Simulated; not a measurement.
# YbSe, PBE: a self-consistent calculation at fixed positions

Program: an electronic-structure code (development build), plane waves with its own PAW datasets. The cell is a known structure type with other elements put in, then strained and with its atoms displaced. It was generated, and needn't be a real material.

## Input

Lengths are in Å, energies in eV and positions fractional. Keys for the starting density, mixing and convergence are left out.

```yaml
crystal:
  lattice:
    - [-0.033798, 2.88927, 2.792544]
    - [2.872912, -0.071213, 2.829958]
    - [2.841068, 2.894841, -0.039369]
  atoms:
    - { symbol: Yb, position: [0.995498, 0.988199, 0.977639] }
    - { symbol: Se, position: [0.560844, 0.526441, 0.494665] }
kpoints:
  mp_grid: { grid: [5, 5, 5], shift: [0.0, 0.5, 0.0] }
magnetization:
  spin_polarized: false
scf:
  occupations: { method: gaussian, width: 0.1145 }
hamiltonian:
  pseudopotentials: { kind: paw }
  xc: pbe
basis:
  ecutwfc: 420
```

## Result

- Free energy: -19267.5099 eV per cell, -9633.7550 eV per atom (its zero depends on the PAW datasets)
- Energy extrapolated to zero smearing: -19267.5092 eV per cell
- Valence electrons: 40
- k-points at the start of the run: 63
- Spin: not polarised

Electrons near each atom are the smooth valence density's integral over a sphere (radii in Å: Yb 1.40, Se 1.40). The spheres may overlap, only waves up to 11 Å⁻¹ are summed, and the values aren't ionic charges.

| Atom | Electrons |
|---|---|
| Yb 1 | 22.22 |
| Se 2 | 15.27 |

Long-wave Fourier components of the smooth valence density, as its integral over the cell times exp(-iG·r), in electrons:

| h k l | d, Å | Re | Im |
|---|---|---|---|
| 0 1 0 | 3.375 | 5.92 | 3.26 |
| 0 0 1 | 3.327 | 5.61 | 2.06 |
| 1 0 0 | 3.317 | 6.62 | 4.86 |
| 1 1 1 | 3.267 | 6.76 | 9.90 |
| 1 0 1 | 2.926 | 26.1 | -0.95 |
| 0 1 1 | 2.873 | 26.3 | 2.01 |
| 1 1 0 | 2.830 | 24.8 | -3.86 |
| 1 -1 0 | 2.074 | 20.3 | -2.29 |
| 0 1 -1 | 2.062 | 20.1 | -2.41 |
| 1 1 2 | 2.027 | 18.2 | 0.89 |
| 1 0 -1 | 2.018 | 19.1 | -4.51 |
| 1 2 1 | 2.015 | 17.5 | -1.17 |
| 2 1 1 | 2.008 | 16.4 | -2.88 |
| 1 -1 1 | 1.780 | 3.67 | 2.19 |

This state isn't known to be the ground state.
